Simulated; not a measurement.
# Li2Be2B2O6, PBE: a self-consistent calculation at fixed positions

Program: an electronic-structure code (development build), plane waves with its own PAW datasets. The cell is a slab in vacuum. It was generated, and needn't be a real material.

## Input

Lengths are in Å, energies in eV and positions fractional. Keys for the starting density, mixing and convergence are left out.

```yaml
crystal:
  lattice:
    - [5.807223, 0.0, 0.0]
    - [1.822029, -4.286808, 0.0]
    - [0.0, 0.0, 19.96942057]
  atoms:
    - { symbol: Li, position: [0.193466, 0.241674, 0.45655614] }
    - { symbol: Li, position: [0.94648, 0.211966, 0.55500743] }
    - { symbol: Be, position: [0.445716, 0.088553, 0.57084951] }
    - { symbol: Be, position: [0.677484, 0.367935, 0.4280582] }
    - { symbol: B, position: [0.345401, 0.650991, 0.52243645] }
    - { symbol: B, position: [0.793339, 0.807324, 0.49748805] }
    - { symbol: O, position: [0.299188, 0.919733, 0.52740566] }
    - { symbol: O, position: [0.831651, 0.478488, 0.4742234] }
    - { symbol: O, position: [0.36765, 0.464957, 0.5719418] }
    - { symbol: O, position: [0.776693, 0.971437, 0.44348853] }
    - { symbol: O, position: [0.746739, 0.857768, 0.55728576] }
    - { symbol: O, position: [0.381209, 0.535473, 0.45445986] }
kpoints:
  mp_grid: { grid: [4, 4, 1], shift: [0.5, 0.0, 0.0] }
magnetization:
  spin_polarized: false
scf:
  occupations: { method: fermi_dirac }
hamiltonian:
  pseudopotentials: { kind: paw }
  xc: pbe
basis:
  ecutwfc: 420
efield:
  axis: 3
  dipole_correction: true
```

## Result

- Free energy: -4319.6932 eV per cell, -359.9744 eV per atom (its zero depends on the PAW datasets)
- Energy extrapolated to zero smearing: -4319.6932 eV per cell
- Valence electrons: 52
- k-points at the start of the run: 8
- Spin: not polarised

Electrons near each atom are the smooth valence density's integral over a sphere (radii in Å: Li 1.40, Be 1.31, B 1.15, O 0.95). The spheres may overlap, only waves up to 11 Å⁻¹ are summed, and the values aren't ionic charges.

| Atom | Electrons |
|---|---|
| Li 1 | 3.14 |
| Li 2 | 2.87 |
| Be 3 | 3.49 |
| Be 4 | 3.64 |
| B 5 | 6.55 |
| B 6 | 5.93 |
| O 7 | 6.16 |
| O 8 | 5.89 |
| O 9 | 5.97 |
| O 10 | 5.93 |
| O 11 | 6.04 |
| O 12 | 5.85 |

Long-wave Fourier components of the smooth valence density, as its integral over the cell times exp(-iG·r), in electrons:

| h k l | d, Å | Re | Im |
|---|---|---|---|
| 0 0 1 | 19.969 | -49.0 | 1.54 |
| 0 0 2 | 9.985 | 40.8 | -2.49 |
| 0 0 3 | 6.657 | -29.1 | 2.49 |
| 1 0 0 | 5.345 | -5.22 | 2.26 |
| 1 0 1 | 5.163 | 7.04 | -3.64 |
| 1 0 -1 | 5.163 | 2.33 | -0.61 |
| 0 0 4 | 4.992 | 16.2 | -1.49 |
| 1 0 2 | 4.712 | -7.45 | 4.36 |
| 1 0 -2 | 4.712 | 0.99 | -0.92 |
| 0 1 0 | 4.287 | -2.21 | 4.93 |
| 1 1 0 | 4.253 | 1.64 | 4.39 |
| 0 1 1 | 4.191 | 1.07 | -4.20 |
| 0 1 -1 | 4.191 | 2.95 | -5.41 |
| 1 0 3 | 4.167 | 6.53 | -4.23 |

This state isn't known to be the ground state.
